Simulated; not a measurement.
# Ce2Ge2, PBE: a self-consistent calculation at fixed positions

Program: an electronic-structure code (development build), plane waves with its own PAW datasets. The cell is a known structure type with other elements put in, then strained and with its atoms displaced. It was generated, and needn't be a real material.

## Input

Lengths are in Å, energies in eV and positions fractional. Keys for the starting density, mixing and convergence are left out.

```yaml
crystal:
  lattice:
    - [4.311638, -0.148925, -0.15956]
    - [2.341475, -5.552254, -0.056669]
    - [0.292223, 0.033953, -8.077598]
  atoms:
    - { symbol: Ce, position: [0.068538, 0.694501, 0.773344], spin: 1.0 }
    - { symbol: Ce, position: [0.871268, 0.262585, 0.263538], spin: -1.0 }
    - { symbol: Ge, position: [0.476489, 0.112448, 0.740718] }
    - { symbol: Ge, position: [0.54764, 0.857734, 0.268212] }
kpoints:
  mp_grid: { grid: [5, 4, 3], shift: [0.0, 0.0, 0.5] }
magnetization:
  spin_polarized: true
scf:
  occupations: { method: fermi_dirac }
hamiltonian:
  pseudopotentials: { kind: paw }
  xc: pbe
basis:
  ecutwfc: 420
```

## Result

- Free energy: -21738.9667 eV per cell, -5434.7417 eV per atom (its zero depends on the PAW datasets)
- Energy extrapolated to zero smearing: -21738.7141 eV per cell
- Valence electrons: 52
- k-points at the start of the run: 31
- Spin: collinear
- Total spin moment of the cell: about 0.0 μB

Electrons near each atom are the smooth valence density's integral over a sphere (radii in Å: Ce 1.40, Ge 1.40). The spheres may overlap, only waves up to 11 Å⁻¹ are summed, and the values aren't ionic charges. The spin moments are the program's own, from other spheres that don't overlap.

| Atom | Electrons | Spin moment, μB |
|---|---|---|
| Ce 1 | 9.27 | 0.99 |
| Ce 2 | 9.22 | -1.04 |
| Ge 3 | 12.69 | 0.02 |
| Ge 4 | 12.66 | -0.02 |

Long-wave Fourier components of the smooth valence density, as the integral over the cell of the density times exp(-iG·r), in electrons:

| h k l | d, Å | Re | Im |
|---|---|---|---|
| 0 0 1 | 8.061 | -1.67 | -0.01 |
| 0 1 0 | 5.468 | 13.7 | 1.15 |
| 0 1 -1 | 4.551 | -4.02 | 1.37 |
| 0 1 1 | 4.500 | 0.76 | 0.74 |
| 1 1 0 | 4.095 | -13.9 | 1.40 |
| 0 0 2 | 4.030 | -35.3 | 4.34 |
| 1 0 0 | 3.908 | -11.2 | 3.61 |
| 1 1 1 | 3.752 | -21.3 | -2.22 |
| 1 0 1 | 3.619 | 13.5 | -0.15 |
| 1 1 -1 | 3.558 | 22.9 | 5.24 |
| 1 0 -1 | 3.422 | -8.63 | -1.71 |
| 0 1 -2 | 3.263 | -8.63 | -0.70 |
| 0 1 2 | 3.225 | -14.7 | -0.75 |
| 1 1 2 | 2.972 | 13.6 | -1.08 |

This state isn't known to be the ground state. An open f shell has many self-consistent states, and a run often ends in a higher one.
